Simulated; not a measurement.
# PtF6CaRh2Sn4, r2SCAN: a self-consistent calculation at fixed positions

Program: an electronic-structure code (development build), plane waves with its own PAW datasets. The cell is a stack of two films. It was generated, and needn't be a real material.

## Input

Lengths are in Å, energies in eV and positions fractional. Keys for the starting density, mixing and convergence are left out.

```yaml
crystal:
  lattice:
    - [5.272138, 0.040158, 0.014924]
    - [-2.08787, -4.857889, 0.049443]
    - [0.026431, -0.107122, 9.256251]
  atoms:
    - { symbol: Pt, position: [0.352071, 0.225238, 0.329501] }
    - { symbol: F, position: [0.404018, 0.524223, 0.21621] }
    - { symbol: F, position: [0.66946, 0.2012, 0.194291] }
    - { symbol: F, position: [0.042623, 0.918258, 0.206369] }
    - { symbol: F, position: [0.36306, 0.893444, 0.395775] }
    - { symbol: F, position: [0.091077, 0.211952, 0.417575] }
    - { symbol: F, position: [0.656304, 0.485973, 0.417125] }
    - { symbol: Ca, position: [0.724058, 0.883017, 0.084722] }
    - { symbol: Rh, position: [0.261015, 0.448467, 0.629582] }
    - { symbol: Rh, position: [0.03717, 0.668856, 0.8637] }
    - { symbol: Sn, position: [0.896315, 0.126655, 0.842281] }
    - { symbol: Sn, position: [0.77779, 0.594437, 0.594086] }
    - { symbol: Sn, position: [0.373551, 0.929632, 0.64887] }
    - { symbol: Sn, position: [0.5119, 0.504207, 0.922801] }
kpoints:
  mp_grid: { grid: [4, 4, 2], shift: [0.0, 0.0, 0.5] }
magnetization:
  spin_polarized: false
scf:
  occupations: { method: fermi_dirac }
  lower_state_search: "off"
hamiltonian:
  pseudopotentials: { kind: paw }
  xc: r2scan
basis:
  ecutwfc: 500
```

## Result

- Free energy: -56192.0897 eV per cell, -4013.7207 eV per atom (its zero depends on the PAW datasets)
- Energy extrapolated to zero smearing: -56192.0229 eV per cell
- Valence electrons: 160
- k-points at the start of the run: 16
- Spin: not polarised

Electrons near each atom are the smooth valence density's integral over a sphere (radii in Å: Pt 1.40, F 0.96, Ca 1.40, Rh 1.40, Sn 1.40). The spheres may overlap, only waves up to 11 Å⁻¹ are summed, and the values aren't ionic charges.

| Atom | Electrons |
|---|---|
| Pt 1 | 19.09 |
| F 2 | 6.86 |
| F 3 | 6.75 |
| F 4 | 6.75 |
| F 5 | 6.80 |
| F 6 | 7.19 |
| F 7 | 6.98 |
| Ca 8 | 9.11 |
| Rh 9 | 16.47 |
| Rh 10 | 16.35 |
| Sn 11 | 12.40 |
| Sn 12 | 12.78 |
| Sn 13 | 12.40 |
| Sn 14 | 12.34 |

Long-wave Fourier components of the smooth valence density, as its integral over the cell times exp(-iG·r), in electrons:

| h k l | d, Å | Re | Im |
|---|---|---|---|
| 0 0 1 | 9.254 | -12.0 | 8.57 |
| 0 1 0 | 4.841 | -13.4 | -2.59 |
| 1 0 0 | 4.827 | -9.49 | -13.5 |
| 0 0 2 | 4.627 | -12.4 | 10.6 |
| 1 -1 0 | 4.420 | 19.8 | -8.08 |
| 0 1 1 | 4.331 | -13.1 | -4.94 |
| 1 0 1 | 4.306 | 10.5 | 39.3 |
| 1 0 -1 | 4.255 | 12.6 | 3.72 |
| 0 1 -1 | 4.249 | 23.7 | 27.9 |
| 1 -1 -1 | 4.001 | 9.35 | 26.0 |
| 1 -1 1 | 3.977 | -9.60 | -4.58 |
| 0 1 2 | 3.384 | 1.99 | 9.11 |
| 1 0 2 | 3.365 | 2.27 | 22.1 |
| 1 0 -2 | 3.317 | -6.61 | 3.07 |

This state isn't known to be the ground state.
